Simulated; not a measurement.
# Si2Tm, a composed functional: a self-consistent calculation at fixed positions

Program: an electronic-structure code (development build), plane waves with its own PAW datasets. The cell matches entry 4344491 of the Crystallography Open Database, at 1.000 times its volume per atom.

## Input

Lengths are in Å, energies in eV and positions fractional. Keys for the starting density, mixing and convergence are left out.

```yaml
crystal:
  lattice:
    - [3.77056421, 0.0, 0.0]
    - [-1.8852821, 3.26540862, 0.0]
    - [0.0, 0.0, 4.0706091]
  atoms:
    - { symbol: Si, position: [0.3333, 0.6667, 0.5] }
    - { symbol: Si, position: [0.6666, 0.3333, 0.5] }
    - { symbol: Tm, position: [0.0, 0.0, 0.0] }
kpoints:
  mp_grid: { grid: [6, 6, 5], shift: [0.0, 0.0, 0.0] }
magnetization:
  spin_polarized: false
scf:
  occupations: { method: fermi_dirac }
  lower_state_search: standard
hamiltonian:
  pseudopotentials: { kind: paw }
  xc: { exchange: r2scan, correlation: pbe }
basis:
  ecutwfc: 500
```

## Result

- Free energy: -14199.4578 eV per cell, -4733.1526 eV per atom (its zero depends on the PAW datasets)
- Energy extrapolated to zero smearing: -14199.3418 eV per cell
- Valence electrons: 31
- k-points at the start of the run: 39
- Spin: not polarised

Electrons near each atom are the smooth valence density's integral over a sphere (radii in Å: Si 1.40, Tm 1.40). The spheres may overlap, only waves up to 11 Å⁻¹ are summed, and the values aren't ionic charges.

| Atom | Electrons |
|---|---|
| Si 1 | 4.11 |
| Si 2 | 4.11 |
| Tm 3 | 21.06 |

Long-wave Fourier components of the smooth valence density, as its integral over the cell times exp(-iG·r), in electrons:

| h k l | d, Å | Re | Im |
|---|---|---|---|
| 0 0 1 | 4.071 | 14.2 | 0.00 |
| 0 1 0 | 3.265 | 15.1 | 0.00 |
| 1 0 0 | 3.265 | 15.1 | 0.00 |
| 1 -1 0 | 3.265 | 15.1 | 0.00 |
| 0 1 1 | 2.547 | 14.8 | 0.00 |
| 0 1 -1 | 2.547 | 14.8 | 0.00 |
| 1 0 1 | 2.547 | 14.8 | 0.00 |
| 1 0 -1 | 2.547 | 14.8 | 0.00 |
| 1 -1 1 | 2.547 | 14.8 | 0.00 |
| 1 -1 -1 | 2.547 | 14.8 | 0.00 |
| 0 0 2 | 2.035 | 11.9 | 0.00 |
| 1 -2 0 | 1.885 | 10.7 | 0.00 |
| 1 1 0 | 1.885 | 10.7 | 0.00 |
| 2 -1 0 | 1.885 | 10.7 | 0.00 |

This state isn't known to be the ground state.
